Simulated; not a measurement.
# Lu2Rh4, PBE: a self-consistent calculation at fixed positions

Program: an electronic-structure code (development build), plane waves with its own PAW datasets. The cell is strained, with displaced atoms. It was generated, and needn't be a real material.

## Input

Lengths are in Å, energies in eV and positions fractional. Keys for the starting density, mixing and convergence are left out.

```yaml
crystal:
  lattice:
    - [-0.005759, 3.815435, 3.814154]
    - [3.801832, -0.015614, 3.824009]
    - [3.779388, 3.802846, 0.00683]
  atoms:
    - { symbol: Lu, position: [0.975273, 0.005752, 0.057935] }
    - { symbol: Lu, position: [0.239408, 0.248268, 0.199408] }
    - { symbol: Rh, position: [0.531838, 0.695381, 0.657907] }
    - { symbol: Rh, position: [0.158953, 0.571344, 0.687105] }
    - { symbol: Rh, position: [0.577131, 0.631584, 0.100585] }
    - { symbol: Rh, position: [0.589615, 0.154818, 0.630765] }
kpoints:
  mp_grid: { grid: [4, 4, 4], shift: [0.0, 0.5, 0.0] }
magnetization:
  spin_polarized: false
scf:
  occupations: { method: cold, width: 0.0171 }
  lower_state_search: "off"
hamiltonian:
  pseudopotentials: { kind: paw }
  xc: pbe
basis:
  ecutwfc: 420
```

## Result

- Free energy: -55077.8343 eV per cell, -9179.6390 eV per atom (its zero depends on the PAW datasets)
- Energy extrapolated to zero smearing: -55077.8341 eV per cell
- Valence electrons: 118
- k-points at the start of the run: 32
- Spin: not polarised

Electrons near each atom are the smooth valence density's integral over a sphere (radii in Å: Lu 1.40, Rh 1.40). The spheres may overlap, only waves up to 11 Å⁻¹ are summed, and the values aren't ionic charges.

| Atom | Electrons |
|---|---|
| Lu 1 | 22.92 |
| Lu 2 | 23.04 |
| Rh 3 | 16.53 |
| Rh 4 | 16.60 |
| Rh 5 | 16.39 |
| Rh 6 | 16.46 |

Long-wave Fourier components of the smooth valence density, as the integral over the cell of the density times exp(-iG·r), in electrons:

| h k l | d, Å | Re | Im |
|---|---|---|---|
| 0 1 0 | 4.416 | 2.35 | -3.80 |
| 1 0 0 | 4.401 | -7.89 | -12.4 |
| 1 1 1 | 4.392 | -4.22 | -6.06 |
| 0 0 1 | 4.382 | 14.6 | -0.93 |
| 1 0 1 | 3.817 | 9.65 | -13.7 |
| 1 1 0 | 3.816 | 2.94 | 1.23 |
| 0 1 1 | 3.793 | -7.44 | -11.6 |
| 1 -1 0 | 2.701 | 28.7 | 16.7 |
| 0 1 -1 | 2.700 | 28.0 | 7.88 |
| 2 1 1 | 2.697 | 30.0 | 13.9 |
| 1 2 1 | 2.696 | 30.8 | 12.7 |
| 1 0 -1 | 2.684 | 26.4 | 10.1 |
| 1 1 2 | 2.681 | 24.9 | -7.56 |
| 1 -1 1 | 2.306 | 25.2 | -29.6 |

This state isn't known to be the ground state.
